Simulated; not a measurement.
# O4H8, a composed functional: a self-consistent calculation at fixed positions

Program: an electronic-structure code (development build), plane waves with its own PAW datasets. The cell is strained, with displaced atoms. It was generated, and needn't be a real material.

## Input

Lengths are in Å, energies in eV and positions fractional. Keys for the starting density, mixing and convergence are left out.

```yaml
crystal:
  lattice:
    - [0.029443, 4.518058, -0.00554]
    - [3.957701, -2.233512, -0.014261]
    - [0.024281, 0.006845, -5.705933]
  atoms:
    - { symbol: O, position: [0.37718, 0.331943, 0.820495] }
    - { symbol: O, position: [0.629121, 0.665823, 0.321133] }
    - { symbol: O, position: [0.964834, 0.333581, 0.181006] }
    - { symbol: O, position: [0.037721, 0.663975, 0.677834] }
    - { symbol: H, position: [0.166033, 0.335565, 0.998421] }
    - { symbol: H, position: [0.830781, 0.662993, 0.494482] }
    - { symbol: H, position: [0.251378, 0.999052, 0.755448] }
    - { symbol: H, position: [0.74857, 0.996414, 0.247338] }
    - { symbol: H, position: [0.696589, 0.495067, 0.754194] }
    - { symbol: H, position: [0.301829, 0.50909, 0.260019] }
    - { symbol: H, position: [0.794376, 0.500241, 0.249088] }
    - { symbol: H, position: [0.209038, 0.500518, 0.755059] }
kpoints:
  mp_grid: { grid: [5, 5, 3], shift: [0.5, 0.5, 0.5] }
magnetization:
  spin_polarized: false
scf:
  occupations: { method: fermi_dirac, width: 0.017 }
  lower_state_search: "off"
hamiltonian:
  pseudopotentials: { kind: paw }
  xc: { exchange: { rpbe: 0.89, rpw86: 0.11 }, correlation: pbesol }
basis:
  ecutwfc: 420
```

## Result

- Free energy: -2408.4287 eV per cell, -200.7024 eV per atom (its zero depends on the PAW datasets)
- Energy extrapolated to zero smearing: -2408.4287 eV per cell
- Valence electrons: 32
- k-points at the start of the run: 38
- Spin: not polarised

Electrons near each atom are the smooth valence density's integral over a sphere (radii in Å: O 0.95, H 0.66). The spheres may overlap, only waves up to 11 Å⁻¹ are summed, and the values aren't ionic charges.

| Atom | Electrons |
|---|---|
| O 1 | 5.67 |
| O 2 | 5.67 |
| O 3 | 5.64 |
| O 4 | 5.63 |
| H 5 | 0.57 |
| H 6 | 0.58 |
| H 7 | 0.54 |
| H 8 | 0.55 |
| H 9 | 0.59 |
| H 10 | 0.57 |
| H 11 | 0.59 |
| H 12 | 0.58 |

Long-wave Fourier components of the smooth valence density, as the integral over the cell of the density times exp(-iG·r), in electrons:

| h k l | d, Å | Re | Im |
|---|---|---|---|
| 0 0 1 | 5.706 | -0.09 | -0.03 |
| 0 1 0 | 3.972 | -12.3 | -0.05 |
| 1 0 0 | 3.949 | 3.41 | 0.05 |
| 1 -1 0 | 3.905 | 3.49 | -0.16 |
| 0 1 1 | 3.273 | 0.22 | -7.93 |
| 1 0 1 | 3.257 | 8.98 | -2.96 |
| 0 1 -1 | 3.247 | 0.03 | -7.92 |
| 1 0 -1 | 3.238 | -9.15 | -2.55 |
| 1 -1 -1 | 3.226 | -9.26 | 2.78 |
| 1 -1 1 | 3.220 | 9.34 | 2.53 |
| 0 0 2 | 2.853 | -12.7 | 0.16 |
| 0 1 2 | 2.327 | 4.95 | 0.08 |
| 1 0 2 | 2.320 | -0.98 | -9.36 |
| 0 1 -2 | 2.308 | 4.83 | 0.16 |

This state isn't known to be the ground state.
